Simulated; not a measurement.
# H15Ru4Mg8, PBE: a self-consistent calculation at fixed positions

Program: an electronic-structure code (development build), plane waves with its own PAW datasets. The cell is a crystal's, with a point defect. It was generated, and needn't be a real material.

## Input

Lengths are in Å, energies in eV and positions fractional. Keys for the starting density, mixing and convergence are left out.

```yaml
crystal:
  lattice:
    - [3.537591, 4.328297, 0.007977]
    - [3.47222, -4.283003, -4.826447]
    - [-3.478213, 4.269695, -4.819196]
  atoms:
    - { symbol: H, position: [0.278894, 0.119568, 0.39102] }
    - { symbol: H, position: [0.294099, 0.618785, 0.880679] }
    - { symbol: H, position: [0.729392, 0.151288, 0.866732] }
    - { symbol: H, position: [0.708484, 0.364258, 0.105878] }
    - { symbol: H, position: [0.718014, 0.875769, 0.596622] }
    - { symbol: H, position: [0.274861, 0.866048, 0.12485] }
    - { symbol: H, position: [0.267661, 0.357248, 0.630132] }
    - { symbol: Ru, position: [0.134928, 0.292088, 0.436356] }
    - { symbol: Ru, position: [0.134045, 0.814973, 0.934438] }
    - { symbol: Ru, position: [0.849785, 0.199072, 0.049202] }
    - { symbol: Ru, position: [0.861259, 0.709411, 0.556501] }
    - { symbol: H, position: [0.891057, 0.709828, 0.042063] }
    - { symbol: H, position: [0.871652, 0.190565, 0.559512] }
    - { symbol: H, position: [0.129897, 0.805664, 0.45958] }
    - { symbol: H, position: [0.111942, 0.290035, 0.935562] }
    - { symbol: H, position: [0.658285, 0.069465, 0.187783] }
    - { symbol: H, position: [0.634238, 0.570606, 0.684391] }
    - { symbol: H, position: [0.322828, 0.435442, 0.322195] }
    - { symbol: H, position: [0.35216, 0.942631, 0.821252] }
    - { symbol: Mg, position: [0.652173, 0.328863, 0.404905] }
    - { symbol: Mg, position: [0.630667, 0.835163, 0.906921] }
    - { symbol: Mg, position: [0.35278, 0.154677, 0.099528] }
    - { symbol: Mg, position: [0.349526, 0.672513, 0.598109] }
    - { symbol: Mg, position: [0.926428, 0.937805, 0.300198] }
    - { symbol: Mg, position: [0.937853, 0.438591, 0.806459] }
    - { symbol: Mg, position: [0.071347, 0.541983, 0.193623] }
    - { symbol: Mg, position: [0.082367, 0.056388, 0.70219] }
kpoints:
  mp_grid: { grid: [4, 3, 3], shift: [0.0, 0.0, 0.0] }
magnetization:
  spin_polarized: false
scf:
  occupations: { method: fermi_dirac }
  lower_state_search: "off"
hamiltonian:
  pseudopotentials: { kind: paw }
  xc: pbe
basis:
  ecutwfc: 420
```

## Result

- Free energy: -39149.7005 eV per cell, -1449.9889 eV per atom (its zero depends on the PAW datasets)
- Energy extrapolated to zero smearing: -39149.6431 eV per cell
- Valence electrons: 159
- k-points at the start of the run: 19
- Spin: not polarised

Electrons near each atom are the smooth valence density's integral over a sphere (radii in Å: H 0.66, Ru 1.40, Mg 1.40). The spheres may overlap, only waves up to 11 Å⁻¹ are summed, and the values aren't ionic charges.

| Atom | Electrons |
|---|---|
| H 1 | 0.75 |
| H 2 | 0.66 |
| H 3 | 0.75 |
| H 4 | 0.77 |
| H 5 | 0.77 |
| H 6 | 0.70 |
| H 7 | 0.69 |
| Ru 8 | 15.71 |
| Ru 9 | 15.66 |
| Ru 10 | 15.86 |
| Ru 11 | 15.53 |
| H 12 | 0.74 |
| H 13 | 0.69 |
| H 14 | 0.72 |
| H 15 | 0.72 |
| H 16 | 0.72 |
| H 17 | 0.68 |
| H 18 | 0.74 |
| H 19 | 0.75 |
| Mg 20 | 8.97 |
| Mg 21 | 9.02 |
| Mg 22 | 9.08 |
| Mg 23 | 9.04 |
| Mg 24 | 9.06 |
| Mg 25 | 9.06 |
| Mg 26 | 8.98 |
| Mg 27 | 9.09 |

Long-wave Fourier components of the smooth valence density, as the integral over the cell of the density times exp(-iG·r), in electrons:

| h k l | d, Å | Re | Im |
|---|---|---|---|
| 0 1 0 | 7.195 | 4.69 | -1.66 |
| 0 0 1 | 7.190 | 1.43 | 1.61 |
| 1 0 0 | 5.475 | 44.8 | -1.24 |
| 0 1 -1 | 5.397 | 43.9 | -1.41 |
| 0 1 1 | 4.823 | -5.76 | -0.36 |
| 1 -1 0 | 4.675 | -1.39 | 0.47 |
| 1 0 1 | 4.664 | 0.16 | 1.20 |
| 1 -1 1 | 4.302 | -29.1 | -0.24 |
| 1 0 -1 | 4.102 | -1.46 | 0.65 |
| 1 1 0 | 4.096 | 0.69 | -1.38 |
| 1 -1 -1 | 3.624 | -24.2 | -0.33 |
| 1 1 1 | 3.614 | 25.3 | 0.36 |
| 0 2 0 | 3.598 | -28.7 | 3.92 |
| 0 0 2 | 3.595 | 20.6 | 1.79 |

This state isn't known to be the ground state.
